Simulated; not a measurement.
# F3RbCaZr6In2, r2SCAN: a self-consistent calculation at fixed positions

Program: an electronic-structure code (development build), plane waves with its own PAW datasets. The cell is a stack of two films. It was generated, and needn't be a real material.

## Input

Lengths are in Å, energies in eV and positions fractional. Keys for the starting density, mixing and convergence are left out.

```yaml
crystal:
  lattice:
    - [4.472537, 0.009487, 0.033055]
    - [0.009487, 4.469645, -0.017086]
    - [0.102533, -0.053, 13.629327]
  atoms:
    - { symbol: F, position: [0.360366, 0.559405, 0.082511] }
    - { symbol: F, position: [0.342374, 0.068592, 0.237935] }
    - { symbol: F, position: [0.843891, 0.574044, 0.239234] }
    - { symbol: Rb, position: [0.837378, 0.082292, 0.077756] }
    - { symbol: Ca, position: [0.360023, 0.570657, 0.2398] }
    - { symbol: Zr, position: [0.743862, 0.504653, 0.588741] }
    - { symbol: Zr, position: [0.721541, 0.531075, 0.914729] }
    - { symbol: Zr, position: [0.252252, 0.524213, 0.431201] }
    - { symbol: Zr, position: [0.244401, 0.52484, 0.755067] }
    - { symbol: Zr, position: [0.744108, 0.028587, 0.431112] }
    - { symbol: Zr, position: [0.736113, 0.0325, 0.752309] }
    - { symbol: In, position: [0.240843, 0.034653, 0.596784] }
    - { symbol: In, position: [0.243265, 0.011117, 0.914131] }
kpoints:
  mp_grid: { grid: [4, 4, 2], shift: [0.5, 0.0, 0.0] }
magnetization:
  spin_polarized: false
scf:
  occupations: { method: fermi_dirac }
  lower_state_search: "off"
hamiltonian:
  pseudopotentials: { kind: paw }
  xc: r2scan
basis:
  ecutwfc: 500
```

## Result

- Free energy: -43927.2145 eV per cell, -3379.0165 eV per atom (its zero depends on the PAW datasets)
- Energy extrapolated to zero smearing: -43927.0592 eV per cell
- Valence electrons: 138
- k-points at the start of the run: 16
- Spin: not polarised

Electrons near each atom are the smooth valence density's integral over a sphere (radii in Å: F 0.96, Rb 1.40, Ca 1.40, Zr 1.40, In 1.40). The spheres may overlap, only waves up to 11 Å⁻¹ are summed, and the values aren't ionic charges.

| Atom | Electrons |
|---|---|
| F 1 | 6.71 |
| F 2 | 6.73 |
| F 3 | 6.73 |
| Rb 4 | 7.55 |
| Ca 5 | 8.77 |
| Zr 6 | 10.08 |
| Zr 7 | 9.97 |
| Zr 8 | 10.11 |
| Zr 9 | 10.06 |
| Zr 10 | 9.97 |
| Zr 11 | 10.06 |
| In 12 | 11.68 |
| In 13 | 11.67 |

Long-wave Fourier components of the smooth valence density, as its integral over the cell times exp(-iG·r), in electrons:

| h k l | d, Å | Re | Im |
|---|---|---|---|
| 0 0 1 | 13.628 | -4.63 | 8.23 |
| 0 0 2 | 6.814 | -2.57 | 0.69 |
| 0 0 3 | 4.543 | -7.18 | 10.5 |
| 1 0 0 | 4.472 | -7.35 | -8.66 |
| 0 1 0 | 4.470 | -4.45 | 1.07 |
| 1 0 1 | 4.268 | -5.40 | 3.61 |
| 0 1 -1 | 4.257 | -4.29 | -6.64 |
| 0 1 1 | 4.237 | 3.64 | 10.9 |
| 1 0 -1 | 4.231 | 1.79 | -5.30 |
| 1 0 2 | 3.765 | 2.43 | 4.66 |
| 0 1 -2 | 3.751 | 8.47 | -4.69 |
| 0 1 2 | 3.724 | 4.06 | -1.99 |
| 1 0 -2 | 3.713 | 4.52 | 4.05 |
| 0 0 4 | 3.407 | 5.20 | 9.71 |

This state isn't known to be the ground state.
